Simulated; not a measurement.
# RuLa2N2, PBE: a self-consistent calculation at fixed positions

Program: an electronic-structure code (development build), plane waves with its own PAW datasets. The cell is a known structure type with other elements put in, at an estimated volume. It was generated, and needn't be a real material.

## Input

Lengths are in Å, energies in eV and positions fractional. Keys for the starting density, mixing and convergence are left out.

```yaml
crystal:
  lattice:
    - [0.0, 3.762624, 0.0]
    - [3.762624, 0.0, 0.0]
    - [1.881312, 1.881312, -6.645517]
  atoms:
    - { symbol: Ru, position: [0.0, 0.0, 0.0] }
    - { symbol: La, position: [0.336, 0.336, 0.328] }
    - { symbol: La, position: [0.664, 0.664, 0.672] }
    - { symbol: "N", position: [0.1455, 0.1455, 0.709] }
    - { symbol: "N", position: [0.8545, 0.8545, 0.291] }
kpoints:
  mp_grid: { grid: [5, 5, 3], shift: [0.0, 0.0, 0.5] }
magnetization:
  spin_polarized: false
scf:
  occupations: { method: methfessel_paxton, width: 0.0229 }
  lower_state_search: "off"
hamiltonian:
  pseudopotentials: { kind: paw }
  xc: pbe
basis:
  ecutwfc: 420
```

## Result

- Free energy: -19150.4123 eV per cell, -3830.0825 eV per atom (its zero depends on the PAW datasets)
- Energy extrapolated to zero smearing: -19150.4123 eV per cell
- Valence electrons: 48
- k-points at the start of the run: 24
- Spin: not polarised

Electrons near each atom are the smooth valence density's integral over a sphere (radii in Å: Ru 1.40, La 1.40, N 1.02). The spheres may overlap, only waves up to 11 Å⁻¹ are summed, and the values aren't ionic charges.

| Atom | Electrons |
|---|---|
| Ru 1 | 15.27 |
| La 2 | 8.30 |
| La 3 | 8.30 |
| N 4 | 4.85 |
| N 5 | 4.85 |

Long-wave Fourier components of the smooth valence density, as its integral over the cell times exp(-iG·r), in electrons:

| h k l | d, Å | Re | Im |
|---|---|---|---|
| 0 0 1 | 6.646 | 3.77 | 0.00 |
| 0 1 0 | 3.620 | 10.4 | 0.00 |
| 0 1 1 | 3.620 | 10.4 | 0.00 |
| 1 0 0 | 3.620 | 10.4 | 0.00 |
| 1 0 1 | 3.620 | 10.4 | 0.00 |
| 0 0 2 | 3.323 | -1.02 | 0.00 |
| 0 1 2 | 2.868 | 10.5 | 0.00 |
| 0 1 -1 | 2.868 | 10.5 | 0.00 |
| 1 0 2 | 2.868 | 10.5 | 0.00 |
| 1 0 -1 | 2.868 | 10.5 | 0.00 |
| 1 1 1 | 2.661 | 20.9 | 0.00 |
| 1 -1 0 | 2.661 | 20.9 | 0.00 |
| 1 1 0 | 2.470 | 3.66 | 0.00 |
| 1 1 2 | 2.470 | 3.65 | 0.00 |

This state isn't known to be the ground state.
